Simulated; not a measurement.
# Cl8Si4O3C, r2SCAN: a self-consistent calculation at fixed positions

Program: an electronic-structure code (development build), plane waves with its own PAW datasets. The cell is a crystal's, with a point defect. It was generated, and needn't be a real material.

## Input

Lengths are in Å, energies in eV and positions fractional. Keys for the starting density, mixing and convergence are left out.

```yaml
crystal:
  lattice:
    - [6.039408, -0.00896, 0.029955]
    - [2.419403, 7.713154, 0.038353]
    - [1.300053, 1.493587, 7.872449]
  atoms:
    - { symbol: Cl, position: [0.420672, 0.703925, 0.102039] }
    - { symbol: Cl, position: [0.544635, 0.280107, 0.900818] }
    - { symbol: Cl, position: [0.904026, 0.852213, 0.219058] }
    - { symbol: Cl, position: [0.142084, 0.128632, 0.769696] }
    - { symbol: Si, position: [0.105561, 0.687845, 0.122462] }
    - { symbol: Si, position: [0.900337, 0.312597, 0.899654] }
    - { symbol: Cl, position: [0.291583, 0.110953, 0.319549] }
    - { symbol: Cl, position: [0.707527, 0.888939, 0.650422] }
    - { symbol: Cl, position: [0.754618, 0.341631, 0.439752] }
    - { symbol: Cl, position: [0.265543, 0.660267, 0.5761] }
    - { symbol: Si, position: [0.014109, 0.319902, 0.250806] }
    - { symbol: Si, position: [0.978979, 0.684116, 0.747615] }
    - { symbol: O, position: [0.08933, 0.506357, 0.216582] }
    - { symbol: C, position: [0.921714, 0.500158, 0.773117] }
    - { symbol: O, position: [0.041285, 0.708702, 0.922148] }
    - { symbol: O, position: [0.938535, 0.315112, 0.078628] }
kpoints:
  mp_grid: { grid: [3, 3, 3], shift: [0.5, 0.5, 0.5] }
magnetization:
  spin_polarized: false
scf:
  occupations: { method: fermi_dirac }
  lower_state_search: "off"
hamiltonian:
  pseudopotentials: { kind: paw }
  xc: r2scan
total_charge: 1
basis:
  ecutwfc: 500
```

## Result

- Free energy: -13195.1519 eV per cell, -824.6970 eV per atom (its zero depends on the PAW datasets)
- Energy extrapolated to zero smearing: -13195.0522 eV per cell
- Valence electrons: 93
- k-points at the start of the run: 14
- Spin: not polarised

Electrons near each atom are the smooth valence density's integral over a sphere (radii in Å: Cl 1.28, Si 1.40, O 0.95, C 1.06). The spheres may overlap, only waves up to 11 Å⁻¹ are summed, and the values aren't ionic charges.

| Atom | Electrons |
|---|---|
| Cl 1 | 6.39 |
| Cl 2 | 6.14 |
| Cl 3 | 6.55 |
| Cl 4 | 6.19 |
| Si 5 | 7.04 |
| Si 6 | 5.71 |
| Cl 7 | 6.28 |
| Cl 8 | 6.22 |
| Cl 9 | 6.30 |
| Cl 10 | 6.23 |
| Si 11 | 6.03 |
| Si 12 | 5.83 |
| O 13 | 6.06 |
| C 14 | 3.99 |
| O 15 | 5.94 |
| O 16 | 6.11 |

Long-wave Fourier components of the smooth valence density, as its integral over the cell times exp(-iG·r), in electrons:

| h k l | d, Å | Re | Im |
|---|---|---|---|
| 0 0 1 | 7.861 | 11.0 | -2.50 |
| 0 1 0 | 7.576 | -10.1 | 0.99 |
| 0 1 1 | 6.061 | -7.76 | 2.80 |
| 1 0 0 | 5.734 | 21.8 | -3.07 |
| 1 1 0 | 5.318 | -2.41 | 2.05 |
| 0 1 -1 | 5.000 | -4.42 | -2.81 |
| 1 1 1 | 4.967 | -3.21 | 2.40 |
| 1 0 1 | 4.881 | 3.12 | -4.79 |
| 1 0 -1 | 4.419 | 12.1 | 1.41 |
| 1 -1 0 | 4.072 | -13.4 | -1.39 |
| 1 1 -1 | 3.999 | 3.47 | 0.79 |
| 0 0 2 | 3.930 | -9.08 | -3.45 |
| 0 1 2 | 3.796 | 10.5 | 1.18 |
| 0 2 0 | 3.788 | -15.9 | -0.14 |

This state isn't known to be the ground state.
